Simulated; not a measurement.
# In4O6, r2SCAN: a self-consistent calculation at fixed positions

Program: an electronic-structure code (development build), plane waves with its own PAW datasets. The cell is strained, with displaced atoms. It was generated, and needn't be a real material.

## Input

Lengths are in Å, energies in eV and positions fractional. Keys for the starting density, mixing and convergence are left out.

```yaml
crystal:
  lattice:
    - [2.663009, 4.61097, -0.031121]
    - [-2.722736, 4.645454, -0.011016]
    - [0.002187, -3.106919, 4.714903]
  atoms:
    - { symbol: In, position: [0.338865, 0.386179, 0.05797] }
    - { symbol: In, position: [0.092416, 0.155048, 0.417499] }
    - { symbol: In, position: [0.638589, 0.668954, 0.94706] }
    - { symbol: In, position: [0.84976, 0.807393, 0.569008] }
    - { symbol: O, position: [0.563124, 0.920215, 0.708424] }
    - { symbol: O, position: [0.270192, 0.568788, 0.763451] }
    - { symbol: O, position: [0.903356, 0.304263, 0.735079] }
    - { symbol: O, position: [0.442289, 0.058071, 0.249829] }
    - { symbol: O, position: [0.746642, 0.428463, 0.238573] }
    - { symbol: O, position: [0.036285, 0.763686, 0.224421] }
kpoints:
  mp_grid: { grid: [4, 4, 4], shift: [0.0, 0.5, 0.0] }
magnetization:
  spin_polarized: false
scf:
  occupations: { method: fermi_dirac }
  lower_state_search: "off"
hamiltonian:
  pseudopotentials: { kind: paw }
  xc: r2scan
basis:
  ecutwfc: 500
```

## Result

- Free energy: -25857.5814 eV per cell, -2585.7581 eV per atom (its zero depends on the PAW datasets)
- Energy extrapolated to zero smearing: -25857.5814 eV per cell
- Valence electrons: 88
- k-points at the start of the run: 32
- Spin: not polarised

Electrons near each atom are the smooth valence density's integral over a sphere (radii in Å: In 1.40, O 0.95). The spheres may overlap, only waves up to 11 Å⁻¹ are summed, and the values aren't ionic charges.

| Atom | Electrons |
|---|---|
| In 1 | 11.85 |
| In 2 | 12.07 |
| In 3 | 12.15 |
| In 4 | 12.23 |
| O 5 | 5.90 |
| O 6 | 5.86 |
| O 7 | 5.78 |
| O 8 | 5.72 |
| O 9 | 5.93 |
| O 10 | 5.87 |

Long-wave Fourier components of the smooth valence density, as its integral over the cell times exp(-iG·r), in electrons:

| h k l | d, Å | Re | Im |
|---|---|---|---|
| 0 0 1 | 4.701 | 0.84 | -1.14 |
| 0 1 0 | 4.445 | -4.46 | 3.99 |
| 1 1 -1 | 4.409 | 2.30 | 5.38 |
| 1 0 0 | 4.383 | 1.21 | 3.77 |
| 0 1 -1 | 3.896 | -8.86 | 4.30 |
| 1 0 -1 | 3.889 | -11.6 | -1.23 |
| 1 1 0 | 3.853 | -11.7 | -1.87 |
| 0 1 1 | 2.819 | -23.8 | -1.20 |
| 1 1 -2 | 2.817 | -22.4 | -2.93 |
| 1 0 1 | 2.790 | -21.5 | -5.45 |
| 1 -1 0 | 2.693 | 13.3 | 3.08 |
| 1 2 -1 | 2.692 | 15.5 | 2.07 |
| 2 1 -1 | 2.662 | 11.9 | 6.00 |
| 1 0 -2 | 2.421 | -2.43 | -1.38 |

This state isn't known to be the ground state.
